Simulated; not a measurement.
# Cl2S2Eu2, LDA with spin-orbit coupling: a self-consistent calculation at fixed positions

Program: an electronic-structure code (development build), plane waves with its own PAW datasets. The cell is a known structure type with other elements put in, then strained and with its atoms displaced. It was generated, and needn't be a real material.

## Input

Lengths are in Å, energies in eV and positions fractional. Keys for the starting density, mixing and convergence are left out.

```yaml
crystal:
  lattice:
    - [4.273023, 0.031341, 0.027082]
    - [0.031341, 4.268672, -0.062783]
    - [0.048169, -0.111667, 7.634038]
  atoms:
    - { symbol: Cl, position: [0.270445, 0.249598, 0.65403] }
    - { symbol: Cl, position: [0.773391, 0.775, 0.343446] }
    - { symbol: S, position: [0.739503, 0.259324, 0.99219] }
    - { symbol: S, position: [0.221756, 0.74575, 0.992671] }
    - { symbol: Eu, position: [0.218538, 0.234952, 0.193542], spin: 7, spin_axis: [0.00631, -0.01463, 0.99987] }
    - { symbol: Eu, position: [0.759963, 0.740635, 0.808483], spin: 7, spin_axis: [0.00631, -0.01463, 0.99987] }
kpoints:
  mp_grid: { grid: [4, 4, 3], shift: [0.0, 0.0, 0.0] }
magnetization:
  noncollinear: true
  spin_orbit: true
scf:
  occupations: { method: fermi_dirac }
hamiltonian:
  pseudopotentials: { kind: paw_fr }
  xc: lda
basis:
  ecutwfc: 420
```

## Result

- Free energy: -20986.6189 eV per cell, -3497.7698 eV per atom (its zero depends on the PAW datasets)
- Energy extrapolated to zero smearing: -20986.4946 eV per cell
- Valence electrons: 60
- k-points at the start of the run: 48
- Spin: spinor wavefunctions
- Total spin moment of the cell: about (-1.8, -0.5, 12.2) μB

Electrons near each atom are the smooth valence density's integral over a sphere (radii in Å: Cl 1.28, S 1.32, Eu 1.40). The spheres may overlap, only waves up to 11 Å⁻¹ are summed, and the values aren't ionic charges. The spin moments are the program's own, under a smooth weight round each atom that overlaps its neighbours', so an atom can show some of a neighbour's spin and they needn't add up to the total.

| Atom | Electrons | Spin moment (x, y, z), μB |
|---|---|---|
| Cl 1 | 6.15 | 0.00, 0.00, -0.02 |
| Cl 2 | 6.16 | 0.00, 0.00, -0.01 |
| S 3 | 5.54 | 0.01, 0.00, -0.10 |
| S 4 | 5.56 | 0.01, 0.00, -0.10 |
| Eu 5 | 14.85 | -0.78, -0.20, 5.96 |
| Eu 6 | 14.94 | -0.95, -0.29, 5.87 |

Long-wave Fourier components of the smooth valence density, as its integral over the cell times exp(-iG·r), in electrons:

| h k l | d, Å | Re | Im |
|---|---|---|---|
| 0 0 1 | 7.631 | 14.3 | 0.40 |
| 1 0 0 | 4.272 | 3.75 | 0.26 |
| 0 1 0 | 4.267 | 0.92 | -0.02 |
| 0 0 2 | 3.816 | -13.3 | 0.86 |
| 0 1 -1 | 3.772 | 13.2 | 2.52 |
| 1 0 1 | 3.749 | -12.2 | -2.14 |
| 1 0 -1 | 3.708 | 14.9 | 2.79 |
| 0 1 1 | 3.678 | -14.1 | -1.97 |
| 1 1 0 | 3.042 | -20.6 | -0.68 |
| 1 -1 0 | 2.997 | 20.8 | -1.35 |
| 0 1 -2 | 2.887 | 17.9 | 0.55 |
| 1 0 2 | 2.864 | -19.8 | 0.06 |
| 1 1 -1 | 2.837 | 3.99 | -1.01 |
| 1 0 -2 | 2.828 | 16.4 | -0.11 |

This state isn't known to be the ground state.
